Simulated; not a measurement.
# Al4Ce2, r2SCAN: a self-consistent calculation at fixed positions

Program: an electronic-structure code (development build), plane waves with its own PAW datasets. The cell matches entry 1540243 of the Crystallography Open Database, at 1.048 times its volume per atom.

## Input

Lengths are in Å, energies in eV and positions fractional. Keys for the starting density, mixing and convergence are left out.

```yaml
crystal:
  lattice:
    - [0.0, 4.088875, 4.088875]
    - [4.088875, 0.0, 4.088875]
    - [4.088875, 4.088875, 0.0]
  atoms:
    - { symbol: Al, position: [0.625, 0.625, 0.625] }
    - { symbol: Al, position: [0.125, 0.625, 0.625] }
    - { symbol: Al, position: [0.625, 0.625, 0.125] }
    - { symbol: Al, position: [0.625, 0.125, 0.625] }
    - { symbol: Ce, position: [0.0, 0.0, 0.0] }
    - { symbol: Ce, position: [0.25, 0.25, 0.25] }
kpoints:
  mp_grid: { grid: [4, 4, 4], shift: [0.0, 0.0, 0.0] }
magnetization:
  spin_polarized: false
scf:
  occupations: { method: fermi_dirac, width: 0.1237 }
  lower_state_search: standard
hamiltonian:
  pseudopotentials: { kind: paw }
  xc: r2scan
basis:
  ecutwfc: 500
```

## Result

- Free energy: -15343.9409 eV per cell, -2557.3235 eV per atom (its zero depends on the PAW datasets)
- Energy extrapolated to zero smearing: -15343.6292 eV per cell
- Valence electrons: 36
- k-points at the start of the run: 8
- Spin: not polarised

Electrons near each atom are the smooth valence density's integral over a sphere (radii in Å: Al 1.40, Ce 1.40). The spheres may overlap, only waves up to 11 Å⁻¹ are summed, and the values aren't ionic charges.

| Atom | Electrons |
|---|---|
| Al 1 | 2.00 |
| Al 2 | 2.00 |
| Al 3 | 2.00 |
| Al 4 | 2.00 |
| Ce 5 | 9.32 |
| Ce 6 | 9.32 |

Long-wave Fourier components of the smooth valence density, as its integral over the cell times exp(-iG·r), in electrons:

| h k l | d, Å | Re | Im |
|---|---|---|---|
| 0 0 1 | 4.721 | 5.58 | -5.58 |
| 0 1 0 | 4.721 | 5.58 | -5.58 |
| 1 0 0 | 4.721 | 5.58 | -5.58 |
| 1 1 1 | 4.721 | 5.58 | 5.58 |
| 0 1 -1 | 2.891 | 8.32 | 0.00 |
| 1 0 -1 | 2.891 | 8.32 | 0.00 |
| 1 1 2 | 2.891 | 8.32 | 0.00 |
| 1 2 1 | 2.891 | 8.32 | 0.00 |
| 1 -1 0 | 2.891 | 8.32 | 0.00 |
| 2 1 1 | 2.891 | 8.32 | 0.00 |
| 0 1 2 | 2.466 | 3.16 | 3.16 |
| 0 2 1 | 2.466 | 3.16 | 3.16 |
| 1 0 2 | 2.466 | 3.16 | 3.16 |
| 1 1 -1 | 2.466 | 3.16 | -3.16 |

This state isn't known to be the ground state.
